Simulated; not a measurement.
# N2Zn2Sb2, PBE: a self-consistent calculation at fixed positions

Program: an electronic-structure code (development build), plane waves with its own PAW datasets. The cell is a known structure type with other elements put in, then strained and with its atoms displaced. It was generated, and needn't be a real material.

## Input

Lengths are in Å, energies in eV and positions fractional. Keys for the starting density, mixing and convergence are left out.

```yaml
crystal:
  lattice:
    - [3.842673, 0.030494, 0.063953]
    - [-1.894928, 3.342204, 0.076153]
    - [0.147909, 0.288767, 8.901371]
  atoms:
    - { symbol: "N", position: [0.005501, 0.034445, 0.00776] }
    - { symbol: "N", position: [0.997861, 0.017826, 0.500331] }
    - { symbol: Zn, position: [0.332595, 0.672831, 0.756522] }
    - { symbol: Zn, position: [0.656725, 0.327855, 0.269592] }
    - { symbol: Sb, position: [0.327998, 0.670851, 0.25772] }
    - { symbol: Sb, position: [0.681448, 0.341037, 0.745147] }
kpoints:
  mp_grid: { grid: [5, 5, 2], shift: [0.0, 0.5, 0.5] }
magnetization:
  spin_polarized: false
scf:
  occupations: { method: fermi_dirac }
  lower_state_search: "off"
hamiltonian:
  pseudopotentials: { kind: paw }
  xc: pbe
basis:
  ecutwfc: 420
```

## Result

- Free energy: -20360.7336 eV per cell, -3393.4556 eV per atom (its zero depends on the PAW datasets)
- Energy extrapolated to zero smearing: -20360.6458 eV per cell
- Valence electrons: 64
- k-points at the start of the run: 25
- Spin: not polarised

Electrons near each atom are the smooth valence density's integral over a sphere (radii in Å: N 1.02, Zn 1.40, Sb 1.40). The spheres may overlap, only waves up to 11 Å⁻¹ are summed, and the values aren't ionic charges.

| Atom | Electrons |
|---|---|
| N 1 | 4.19 |
| N 2 | 4.22 |
| Zn 3 | 12.05 |
| Zn 4 | 12.04 |
| Sb 5 | 13.44 |
| Sb 6 | 13.46 |

Long-wave Fourier components of the smooth valence density, as its integral over the cell times exp(-iG·r), in electrons:

| h k l | d, Å | Re | Im |
|---|---|---|---|
| 0 0 1 | 8.884 | -2.02 | -0.14 |
| 0 0 2 | 4.442 | -33.8 | 3.21 |
| 1 0 0 | 3.353 | -10.7 | -0.13 |
| 0 1 0 | 3.352 | -11.0 | -0.79 |
| 1 -1 0 | 3.312 | -12.3 | 0.68 |
| 0 1 1 | 3.205 | 1.23 | -0.02 |
| 1 0 1 | 3.202 | -1.14 | -0.40 |
| 1 -1 -1 | 3.107 | 0.11 | 1.86 |
| 1 -1 1 | 3.100 | 1.18 | 0.64 |
| 1 0 -1 | 3.076 | 2.38 | -1.96 |
| 0 1 -1 | 3.072 | 0.16 | 1.44 |
| 0 0 3 | 2.961 | 4.05 | -1.02 |
| 0 1 2 | 2.762 | 21.6 | -3.10 |
| 1 0 2 | 2.758 | 21.6 | -1.71 |

This state isn't known to be the ground state.
